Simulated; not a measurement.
# LiBr, a composed functional: a self-consistent calculation at fixed positions

Program: an electronic-structure code (development build), plane waves with its own PAW datasets. The cell is a known structure type with other elements put in, at an estimated volume. It was generated, and needn't be a real material.

## Input

Lengths are in Å, energies in eV and positions fractional. Keys for the starting density, mixing and convergence are left out.

```yaml
crystal:
  lattice:
    - [0.0, 2.65593, 2.65593]
    - [2.65593, 0.0, 2.65593]
    - [2.65593, 2.65593, 0.0]
  atoms:
    - { symbol: Li, position: [0.0, 0.0, 0.0] }
    - { symbol: Br, position: [0.5, 0.5, 0.5] }
kpoints:
  mp_grid: { grid: [6, 6, 6], shift: [0.0, 0.0, 0.0] }
magnetization:
  spin_polarized: false
scf:
  occupations: { method: cold, width: 0.0153 }
  lower_state_search: "off"
hamiltonian:
  pseudopotentials: { kind: paw }
  xc: { exchange: { pbe: 0.16, b88: 0.84 }, correlation: lyp }
basis:
  ecutwfc: 420
```

## Result

- Free energy: -3000.9613 eV per cell, -1500.4807 eV per atom (its zero depends on the PAW datasets)
- Energy extrapolated to zero smearing: -3000.9613 eV per cell
- Valence electrons: 10
- k-points at the start of the run: 16
- Spin: not polarised

Electrons near each atom are the smooth valence density's integral over a sphere (radii in Å: Li 1.40, Br 1.40). The spheres may overlap, only waves up to 11 Å⁻¹ are summed, and the values aren't ionic charges.

| Atom | Electrons |
|---|---|
| Li 1 | 2.69 |
| Br 2 | 6.20 |

Long-wave Fourier components of the smooth valence density, as its integral over the cell times exp(-iG·r), in electrons:

| h k l | d, Å | Re | Im |
|---|---|---|---|
| 0 0 1 | 3.067 | -1.19 | 0.00 |
| 0 1 0 | 3.067 | -1.19 | 0.00 |
| 1 0 0 | 3.067 | -1.19 | 0.00 |
| 1 1 1 | 3.067 | -1.19 | 0.00 |
| 0 1 1 | 2.656 | 3.95 | 0.00 |
| 1 0 1 | 2.656 | 3.95 | 0.00 |
| 1 1 0 | 2.656 | 3.95 | 0.00 |
| 1 2 1 | 1.878 | 1.94 | 0.00 |
| 2 1 1 | 1.878 | 1.94 | 0.00 |
| 0 1 -1 | 1.878 | 1.94 | 0.00 |
| 1 0 -1 | 1.878 | 1.94 | 0.00 |
| 1 1 2 | 1.878 | 1.94 | 0.00 |
| 1 -1 0 | 1.878 | 1.94 | 0.00 |
| 0 1 2 | 1.602 | 1.30 | 0.00 |

This state isn't known to be the ground state.
